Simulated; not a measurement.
# Li2O8P2Ni2, a composed functional: a self-consistent calculation at fixed positions

Program: an electronic-structure code (development build), plane waves with its own PAW datasets. The cell is a slab in vacuum. It was generated, and needn't be a real material.

## Input

Lengths are in Å, energies in eV and positions fractional. Keys for the starting density, mixing and convergence are left out.

```yaml
crystal:
  lattice:
    - [4.87413, 0.0, 0.0]
    - [-2.05102, -4.370754, 0.0]
    - [0.0, 0.0, 21.85880089]
  atoms:
    - { symbol: Li, position: [0.288651, 0.655571, 0.61048763] }
    - { symbol: Li, position: [0.673543, 0.326652, 0.46907779] }
    - { symbol: O, position: [0.75527, 0.229813, 0.38885939] }
    - { symbol: O, position: [0.23334, 0.737134, 0.53186168] }
    - { symbol: O, position: [0.227309, 0.727675, 0.4117158] }
    - { symbol: O, position: [0.693034, 0.19511, 0.55594098] }
    - { symbol: P, position: [0.635717, 0.341311, 0.60652788] }
    - { symbol: P, position: [0.364296, 0.649654, 0.47592907] }
    - { symbol: O, position: [0.727471, 0.658831, 0.60630844] }
    - { symbol: O, position: [0.204168, 0.280945, 0.46815966] }
    - { symbol: O, position: [0.665579, 0.755963, 0.47461779] }
    - { symbol: O, position: [0.272551, 0.198222, 0.61114061] }
    - { symbol: Ni, position: [0.976266, 0.993037, 0.3979919], spin: 2.0 }
    - { symbol: Ni, position: [0.974891, 0.959886, 0.54395657], spin: -2.0 }
kpoints:
  mp_grid: { grid: [4, 4, 1], shift: [0.0, 0.5, 0.0] }
magnetization:
  spin_polarized: true
scf:
  occupations: { method: fermi_dirac }
hamiltonian:
  pseudopotentials: { kind: paw }
  xc: { exchange: rpw86, correlation: lyp }
efield:
  axis: 3
  dipole_correction: true
basis:
  ecutwfc: 420
```

## Result

- Free energy: -18275.3217 eV per cell, -1305.3801 eV per atom (its zero depends on the PAW datasets)
- Energy extrapolated to zero smearing: -18275.2605 eV per cell
- Valence electrons: 100
- k-points at the start of the run: 8
- Spin: collinear
- Total spin moment of the cell: about 1.9 μB

Electrons near each atom are the smooth valence density's integral over a sphere (radii in Å: Li 1.40, O 0.95, P 1.39, Ni 1.38). The spheres may overlap, only waves up to 11 Å⁻¹ are summed, and the values aren't ionic charges. The spin moments are the program's own, from other spheres that don't overlap.

| Atom | Electrons | Spin moment, μB |
|---|---|---|
| Li 1 | 3.21 | 0.00 |
| Li 2 | 3.33 | 0.00 |
| O 3 | 5.40 | 0.79 |
| O 4 | 5.99 | -0.02 |
| O 5 | 5.70 | 0.15 |
| O 6 | 6.07 | 0.04 |
| P 7 | 9.59 | 0.05 |
| P 8 | 10.18 | 0.00 |
| O 9 | 6.06 | 0.03 |
| O 10 | 5.85 | 0.03 |
| O 11 | 6.19 | 0.00 |
| O 12 | 5.82 | 0.03 |
| Ni 13 | 17.30 | 1.46 |
| Ni 14 | 17.62 | -1.48 |

Long-wave Fourier components of the smooth valence density, as its integral over the cell times exp(-iG·r), in electrons:

| h k l | d, Å | Re | Im |
|---|---|---|---|
| 0 0 1 | 21.859 | -87.5 | -0.58 |
| 0 0 2 | 10.929 | 55.3 | 0.42 |
| 0 0 3 | 7.286 | -17.0 | 1.21 |
| 0 0 4 | 5.465 | -12.8 | -4.69 |
| 1 0 0 | 4.412 | 22.1 | 3.74 |
| 0 0 5 | 4.372 | 25.6 | 9.51 |
| 0 1 0 | 4.371 | 24.1 | 3.86 |
| 1 0 1 | 4.325 | -18.7 | -10.3 |
| 1 0 -1 | 4.325 | -19.9 | 4.99 |
| 0 1 1 | 4.286 | -21.2 | -10.9 |
| 0 1 -1 | 4.286 | -21.2 | 1.62 |
| 1 -1 0 | 4.094 | 23.6 | 1.26 |
| 1 0 2 | 4.092 | 12.0 | 10.7 |
| 1 0 -2 | 4.092 | 12.0 | -10.5 |

This state isn't known to be the ground state.
